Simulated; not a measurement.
# OsPt2, a composed functional: a self-consistent calculation at fixed positions

Program: an electronic-structure code (development build), plane waves with its own PAW datasets. The cell is a known structure type with other elements put in, at an estimated volume. It was generated, and needn't be a real material.

## Input

Lengths are in Å, energies in eV and positions fractional. Keys for the starting density, mixing and convergence are left out.

```yaml
crystal:
  lattice:
    - [1.48779751, 2.57694065, 0.0]
    - [-1.48779751, 2.57694065, 0.0]
    - [0.0, 0.0, 4.78594139]
  atoms:
    - { symbol: Os, position: [0.0, 0.0, 0.0] }
    - { symbol: Pt, position: [0.3333, 0.3334, 0.25] }
    - { symbol: Pt, position: [0.6667, 0.6666, 0.75] }
kpoints:
  mp_grid: { grid: [7, 7, 4], shift: [0.0, 0.0, 0.0] }
magnetization:
  spin_polarized: false
scf:
  occupations: { method: fermi_dirac, width: 0.0113 }
  lower_state_search: "off"
hamiltonian:
  pseudopotentials: { kind: paw }
  xc: { exchange: r2scan, correlation: pbe }
basis:
  ecutwfc: 500
```

## Result

- Free energy: -36448.4214 eV per cell, -12149.4738 eV per atom (its zero depends on the PAW datasets)
- Energy extrapolated to zero smearing: -36448.4211 eV per cell
- Valence electrons: 52
- k-points at the start of the run: 60
- Spin: not polarised

Electrons near each atom are the smooth valence density's integral over a sphere (radii in Å: Os 1.40, Pt 1.40). The spheres may overlap, only waves up to 11 Å⁻¹ are summed, and the values aren't ionic charges.

| Atom | Electrons |
|---|---|
| Os 1 | 18.71 |
| Pt 2 | 18.90 |
| Pt 3 | 18.90 |

Long-wave Fourier components of the smooth valence density, as its integral over the cell times exp(-iG·r), in electrons:

| h k l | d, Å | Re | Im |
|---|---|---|---|
| 0 0 1 | 4.786 | 12.7 | 0.00 |
| 0 1 0 | 2.577 | -1.56 | 0.00 |
| 1 0 0 | 2.577 | -1.55 | 0.00 |
| 1 1 0 | 2.577 | -1.55 | 0.00 |
| 0 0 2 | 2.393 | -9.95 | 0.00 |
| 0 1 1 | 2.269 | -7.28 | 0.00 |
| 0 1 -1 | 2.269 | 20.1 | 0.00 |
| 1 0 1 | 2.269 | -7.29 | 0.00 |
| 1 0 -1 | 2.269 | 20.1 | 0.00 |
| 1 1 1 | 2.269 | 20.1 | 0.00 |
| 1 1 -1 | 2.269 | -7.29 | 0.00 |
| 0 1 2 | 1.754 | 8.81 | 0.00 |
| 0 1 -2 | 1.754 | 9.06 | 0.00 |
| 1 1 2 | 1.754 | 9.05 | 0.00 |

This state isn't known to be the ground state.
